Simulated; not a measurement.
# Os4Th2, PBE: a self-consistent calculation at fixed positions

Program: an electronic-structure code (development build), plane waves with its own PAW datasets. The cell matches entry 1523003 of the Crystallography Open Database, at 1.007 times its volume per atom.

## Input

Lengths are in Å, energies in eV and positions fractional. Keys for the starting density, mixing and convergence are left out.

```yaml
crystal:
  lattice:
    - [0.0, 3.866882, 3.866882]
    - [3.866882, 0.0, 3.866882]
    - [3.866882, 3.866882, 0.0]
  atoms:
    - { symbol: Os, position: [0.625, 0.625, 0.625] }
    - { symbol: Os, position: [0.125, 0.625, 0.625] }
    - { symbol: Os, position: [0.625, 0.625, 0.125] }
    - { symbol: Os, position: [0.625, 0.125, 0.625] }
    - { symbol: Th, position: [0.0, 0.0, 0.0] }
    - { symbol: Th, position: [0.25, 0.25, 0.25] }
kpoints:
  mp_grid: { grid: [4, 4, 4], shift: [0.0, 0.0, 0.0] }
magnetization:
  spin_polarized: false
scf:
  occupations: { method: fermi_dirac }
  lower_state_search: "off"
hamiltonian:
  pseudopotentials: { kind: paw }
  xc: pbe
basis:
  ecutwfc: 420
```

## Result

- Free energy: -72007.0248 eV per cell, -12001.1708 eV per atom (its zero depends on the PAW datasets)
- Energy extrapolated to zero smearing: -72006.9359 eV per cell
- Valence electrons: 88
- k-points at the start of the run: 8
- Spin: not polarised

Electrons near each atom are the smooth valence density's integral over a sphere (radii in Å: Os 1.40, Th 1.40). The spheres may overlap, only waves up to 11 Å⁻¹ are summed, and the values aren't ionic charges.

| Atom | Electrons |
|---|---|
| Os 1 | 14.94 |
| Os 2 | 14.94 |
| Os 3 | 14.94 |
| Os 4 | 14.94 |
| Th 5 | 8.71 |
| Th 6 | 8.71 |

Long-wave Fourier components of the smooth valence density, as its integral over the cell times exp(-iG·r), in electrons:

| h k l | d, Å | Re | Im |
|---|---|---|---|
| 0 0 1 | 4.465 | -10.3 | 10.3 |
| 0 1 0 | 4.465 | -10.3 | 10.3 |
| 1 0 0 | 4.465 | -10.3 | 10.3 |
| 1 1 1 | 4.465 | -10.3 | -10.3 |
| 0 1 -1 | 2.734 | 6.04 | 0.00 |
| 1 0 -1 | 2.734 | 6.04 | 0.00 |
| 1 1 2 | 2.734 | 6.04 | 0.00 |
| 1 2 1 | 2.734 | 6.04 | 0.00 |
| 1 -1 0 | 2.734 | 6.04 | 0.00 |
| 2 1 1 | 2.734 | 6.04 | 0.00 |
| 0 1 2 | 2.332 | 11.3 | 11.3 |
| 0 2 1 | 2.332 | 11.3 | 11.3 |
| 1 0 2 | 2.332 | 11.3 | 11.3 |
| 1 1 -1 | 2.332 | 11.3 | -11.3 |

This state isn't known to be the ground state.
